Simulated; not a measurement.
# Th2Se6Mn2, PBE: a self-consistent calculation at fixed positions

Program: an electronic-structure code (development build), plane waves with its own PAW datasets. The cell is strained, with displaced atoms. It was generated, and needn't be a real material.

## Input

Lengths are in Å, energies in eV and positions fractional. Keys for the starting density, mixing and convergence are left out.

```yaml
crystal:
  lattice:
    - [3.994972, 0.003096, 0.000863]
    - [1.992571, -6.339041, -0.004992]
    - [-0.00199, -0.007875, -9.21797]
  atoms:
    - { symbol: Th, position: [0.803988, 0.482521, 0.749059] }
    - { symbol: Th, position: [0.22681, 0.474736, 0.244242] }
    - { symbol: Se, position: [0.145228, 0.805905, 0.733876] }
    - { symbol: Se, position: [0.931391, 0.175837, 0.259956] }
    - { symbol: Mn, position: [0.994683, 0.009421, 0.975099] }
    - { symbol: Mn, position: [0.021528, 0.981432, 0.496839] }
    - { symbol: Se, position: [0.330333, 0.311058, 0.92853] }
    - { symbol: Se, position: [0.631446, 0.711199, 0.44061] }
    - { symbol: Se, position: [0.629405, 0.710275, 0.064679] }
    - { symbol: Se, position: [0.371897, 0.274143, 0.535523] }
kpoints:
  mp_grid: { grid: [5, 3, 2], shift: [0.5, 0.5, 0.0] }
magnetization:
  spin_polarized: false
scf:
  occupations: { method: fermi_dirac }
  lower_state_search: "off"
hamiltonian:
  pseudopotentials: { kind: paw }
  xc: pbe
basis:
  ecutwfc: 420
```

## Result

- Free energy: -67086.4285 eV per cell, -6708.6429 eV per atom (its zero depends on the PAW datasets)
- Energy extrapolated to zero smearing: -67086.1878 eV per cell
- Valence electrons: 150
- k-points at the start of the run: 16
- Spin: not polarised

Electrons near each atom are the smooth valence density's integral over a sphere (radii in Å: Th 1.40, Se 1.40, Mn 1.40). The spheres may overlap, only waves up to 11 Å⁻¹ are summed, and the values aren't ionic charges.

| Atom | Electrons |
|---|---|
| Th 1 | 8.61 |
| Th 2 | 8.62 |
| Se 3 | 15.18 |
| Se 4 | 15.25 |
| Mn 5 | 13.96 |
| Mn 6 | 14.27 |
| Se 7 | 15.20 |
| Se 8 | 15.04 |
| Se 9 | 15.02 |
| Se 10 | 15.07 |

Long-wave Fourier components of the smooth valence density, as its integral over the cell times exp(-iG·r), in electrons:

| h k l | d, Å | Re | Im |
|---|---|---|---|
| 0 0 1 | 9.218 | -3.70 | 0.31 |
| 0 1 0 | 6.341 | 6.18 | -0.59 |
| 0 1 1 | 5.228 | -10.7 | -1.15 |
| 0 1 -1 | 5.220 | 2.89 | -1.35 |
| 0 0 2 | 4.609 | 23.4 | 6.83 |
| 1 0 0 | 3.812 | 13.3 | -7.77 |
| 1 1 0 | 3.809 | 13.0 | -6.07 |
| 0 1 2 | 3.731 | 23.0 | 2.38 |
| 0 1 -2 | 3.725 | 6.89 | -1.00 |
| 1 0 -1 | 3.524 | -16.3 | 0.34 |
| 1 0 1 | 3.522 | 19.2 | 1.90 |
| 1 1 1 | 3.520 | -16.5 | 3.28 |
| 1 1 -1 | 3.520 | 13.8 | -4.67 |
| 0 2 0 | 3.170 | -24.8 | 2.28 |

This state isn't known to be the ground state.
